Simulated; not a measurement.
# YNi2Co2, a composed functional: a self-consistent calculation at fixed positions

Program: an electronic-structure code (development build), plane waves with its own PAW datasets. The cell is a known structure type with other elements put in, at an estimated volume. It was generated, and needn't be a real material.

## Input

Lengths are in Å, energies in eV and positions fractional. Keys for the starting density, mixing and convergence are left out.

```yaml
crystal:
  lattice:
    - [0.0, 3.86891768, 0.0]
    - [3.86891768, 0.0, 0.0]
    - [1.93445884, 1.93445884, -4.50396903]
  atoms:
    - { symbol: "Y", position: [0.0, 0.0, 0.0] }
    - { symbol: Ni, position: [0.75, 0.25, 0.5] }
    - { symbol: Ni, position: [0.25, 0.75, 0.5] }
    - { symbol: Co, position: [0.371, 0.371, 0.258] }
    - { symbol: Co, position: [0.629, 0.629, 0.742] }
kpoints:
  mp_grid: { grid: [5, 5, 4], shift: [0.0, 0.0, 0.5] }
magnetization:
  spin_polarized: false
scf:
  occupations: { method: cold, width: 0.2042 }
  lower_state_search: "off"
hamiltonian:
  pseudopotentials: { kind: paw }
  xc: { exchange: { slater: 0.24, b88: 0.76 }, correlation: pbesol }
basis:
  ecutwfc: 420
```

## Result

- Free energy: -25715.9584 eV per cell, -5143.1917 eV per atom (its zero depends on the PAW datasets)
- Energy extrapolated to zero smearing: -25715.9762 eV per cell
- Valence electrons: 81
- k-points at the start of the run: 30
- Spin: not polarised

Electrons near each atom are the smooth valence density's integral over a sphere (radii in Å: Y 1.40, Ni 1.38, Co 1.39). The spheres may overlap, only waves up to 11 Å⁻¹ are summed, and the values aren't ionic charges.

| Atom | Electrons |
|---|---|
| Y 1 | 8.93 |
| Ni 2 | 18.17 |
| Ni 3 | 18.17 |
| Co 4 | 17.18 |
| Co 5 | 17.18 |

Long-wave Fourier components of the smooth valence density, as its integral over the cell times exp(-iG·r), in electrons:

| h k l | d, Å | Re | Im |
|---|---|---|---|
| 0 0 1 | 4.504 | -25.4 | 0.00 |
| 0 1 0 | 3.555 | -12.5 | 0.00 |
| 0 1 1 | 3.555 | -12.5 | 0.00 |
| 1 0 0 | 3.555 | -12.5 | 0.00 |
| 1 0 1 | 3.555 | -12.5 | 0.00 |
| 1 1 1 | 2.736 | 2.68 | 0.00 |
| 1 -1 0 | 2.736 | 2.69 | 0.00 |
| 0 1 2 | 2.372 | 20.4 | 0.00 |
| 0 1 -1 | 2.372 | 20.4 | 0.00 |
| 1 0 2 | 2.372 | 20.4 | 0.00 |
| 1 0 -1 | 2.372 | 20.4 | 0.00 |
| 1 1 0 | 2.338 | 26.2 | 0.00 |
| 1 1 2 | 2.338 | 26.2 | 0.00 |
| 1 -1 1 | 2.338 | 26.2 | 0.00 |

This state isn't known to be the ground state.
